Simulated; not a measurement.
# Bi2Cu2Eu2, r2SCAN: a self-consistent calculation at fixed positions

Program: an electronic-structure code (development build), plane waves with its own PAW datasets. The cell is a known structure type with other elements put in, then strained and with its atoms displaced. It was generated, and needn't be a real material.

## Input

Lengths are in Å, energies in eV and positions fractional. Keys for the starting density, mixing and convergence are left out.

```yaml
crystal:
  lattice:
    - [4.861731, -0.002564, -0.031217]
    - [-2.433086, 4.207392, -0.031065]
    - [-0.052096, -0.08994, 8.09152]
  atoms:
    - { symbol: Bi, position: [0.346186, 0.647881, 0.253168] }
    - { symbol: Bi, position: [0.721124, 0.356956, 0.775099] }
    - { symbol: Cu, position: [0.369412, 0.687001, 0.75656] }
    - { symbol: Cu, position: [0.597598, 0.286166, 0.263148] }
    - { symbol: Eu, position: [0.049122, 0.997919, 0.990274] }
    - { symbol: Eu, position: [0.035606, 0.019129, 0.42244] }
kpoints:
  mp_grid: { grid: [4, 4, 3], shift: [0.5, 0.5, 0.5] }
magnetization:
  spin_polarized: false
scf:
  occupations: { method: fermi_dirac }
  lower_state_search: standard
hamiltonian:
  pseudopotentials: { kind: paw }
  xc: r2scan
basis:
  ecutwfc: 500
```

## Result

- Free energy: -55632.0551 eV per cell, -9272.0092 eV per atom (its zero depends on the PAW datasets)
- Energy extrapolated to zero smearing: -55631.8981 eV per cell
- Valence electrons: 102
- k-points at the start of the run: 24
- Spin: not polarised

Electrons near each atom are the smooth valence density's integral over a sphere (radii in Å: Bi 1.40, Cu 1.40, Eu 1.40). The spheres may overlap, only waves up to 11 Å⁻¹ are summed, and the values aren't ionic charges.

| Atom | Electrons |
|---|---|
| Bi 1 | 13.08 |
| Bi 2 | 12.93 |
| Cu 3 | 18.32 |
| Cu 4 | 18.53 |
| Eu 5 | 14.71 |
| Eu 6 | 14.78 |

Long-wave Fourier components of the smooth valence density, as its integral over the cell times exp(-iG·r), in electrons:

| h k l | d, Å | Re | Im |
|---|---|---|---|
| 0 0 1 | 8.089 | 2.87 | -6.36 |
| 1 -1 0 | 4.211 | 0.38 | -3.33 |
| 1 0 0 | 4.207 | -9.11 | -7.32 |
| 0 1 0 | 4.205 | 1.31 | -1.98 |
| 0 0 2 | 4.045 | -33.8 | 19.1 |
| 1 0 -1 | 3.767 | -0.62 | -2.17 |
| 0 1 -1 | 3.766 | 16.0 | 9.31 |
| 1 -1 -1 | 3.735 | 13.0 | 6.44 |
| 1 -1 1 | 3.735 | -12.9 | -10.6 |
| 1 0 1 | 3.699 | 3.77 | 0.54 |
| 0 1 1 | 3.698 | -14.9 | -5.43 |
| 1 0 -2 | 2.949 | 41.9 | -7.86 |
| 0 1 -2 | 2.948 | 28.8 | -6.61 |
| 1 -1 -2 | 2.917 | 28.7 | -11.0 |

This state isn't known to be the ground state.
